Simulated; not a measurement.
# ThIr5, PBE: a self-consistent calculation at fixed positions

Program: an electronic-structure code (development build), plane waves with its own PAW datasets. The cell matches entry 1539215 of the Crystallography Open Database, at 0.973 times its volume per atom.

## Input

Lengths are in Å, energies in eV and positions fractional. Keys for the starting density, mixing and convergence are left out.

```yaml
crystal:
  lattice:
    - [5.28721873, 0.0, 0.0]
    - [-2.64360937, 4.57887017, 0.0]
    - [0.0, 0.0, 4.24761377]
  atoms:
    - { symbol: Th, position: [0.0, 0.0, 0.0] }
    - { symbol: Ir, position: [0.5, 0.0, 0.5], spin: 1, spin_axis: [0.38564, 0.86743, 0.3144] }
    - { symbol: Ir, position: [0.5, 0.5, 0.5], spin: 1, spin_axis: [-0.66409, -0.58478, -0.46585] }
    - { symbol: Ir, position: [0.0, 0.5, 0.5], spin: 1, spin_axis: [-0.11948, 0.92904, 0.35015] }
    - { symbol: Ir, position: [0.3333, 0.6667, 0.0], spin: 1, spin_axis: [-0.99367, 0.08708, 0.07102] }
    - { symbol: Ir, position: [0.6666, 0.3333, 0.0], spin: 1, spin_axis: [-0.05235, 0.75957, 0.64831] }
kpoints:
  mp_grid: { grid: [4, 4, 4], shift: [0.0, 0.0, 0.0] }
magnetization:
  noncollinear: true
  spin_orbit: false
scf:
  occupations: { method: fermi_dirac }
hamiltonian:
  pseudopotentials: { kind: paw }
  xc: pbe
basis:
  ecutwfc: 420
```

## Result

- Free energy: -72912.6291 eV per cell, -12152.1048 eV per atom (its zero depends on the PAW datasets)
- Energy extrapolated to zero smearing: -72912.5355 eV per cell
- Valence electrons: 97
- k-points at the start of the run: 48
- Spin: spinor wavefunctions, with every site's spin moment under 0.01 μB

Electrons near each atom are the smooth valence density's integral over a sphere (radii in Å: Th 1.40, Ir 1.40). The spheres may overlap, only waves up to 11 Å⁻¹ are summed, and the values aren't ionic charges.

| Atom | Electrons |
|---|---|
| Th 1 | 8.59 |
| Ir 2 | 16.28 |
| Ir 3 | 16.28 |
| Ir 4 | 16.28 |
| Ir 5 | 16.30 |
| Ir 6 | 16.30 |

Long-wave Fourier components of the smooth valence density, as its integral over the cell times exp(-iG·r), in electrons:

| h k l | d, Å | Re | Im |
|---|---|---|---|
| 0 1 0 | 4.579 | -19.5 | 0.00 |
| 1 -1 0 | 4.579 | -19.6 | 0.00 |
| 1 0 0 | 4.579 | -19.6 | 0.00 |
| 0 0 1 | 4.248 | -6.12 | 0.00 |
| 0 1 1 | 3.114 | 4.08 | 0.00 |
| 0 1 -1 | 3.114 | 4.08 | 0.00 |
| 1 -1 1 | 3.114 | 4.07 | 0.00 |
| 1 -1 -1 | 3.114 | 4.07 | 0.00 |
| 1 0 1 | 3.114 | 4.07 | 0.00 |
| 1 0 -1 | 3.114 | 4.07 | 0.00 |
| 1 -2 0 | 2.644 | 11.2 | 0.01 |
| 1 1 0 | 2.644 | 11.2 | 0.01 |
| 2 -1 0 | 2.644 | 11.2 | 0.01 |
| 0 2 0 | 2.289 | 15.9 | 0.00 |

This state isn't known to be the ground state.
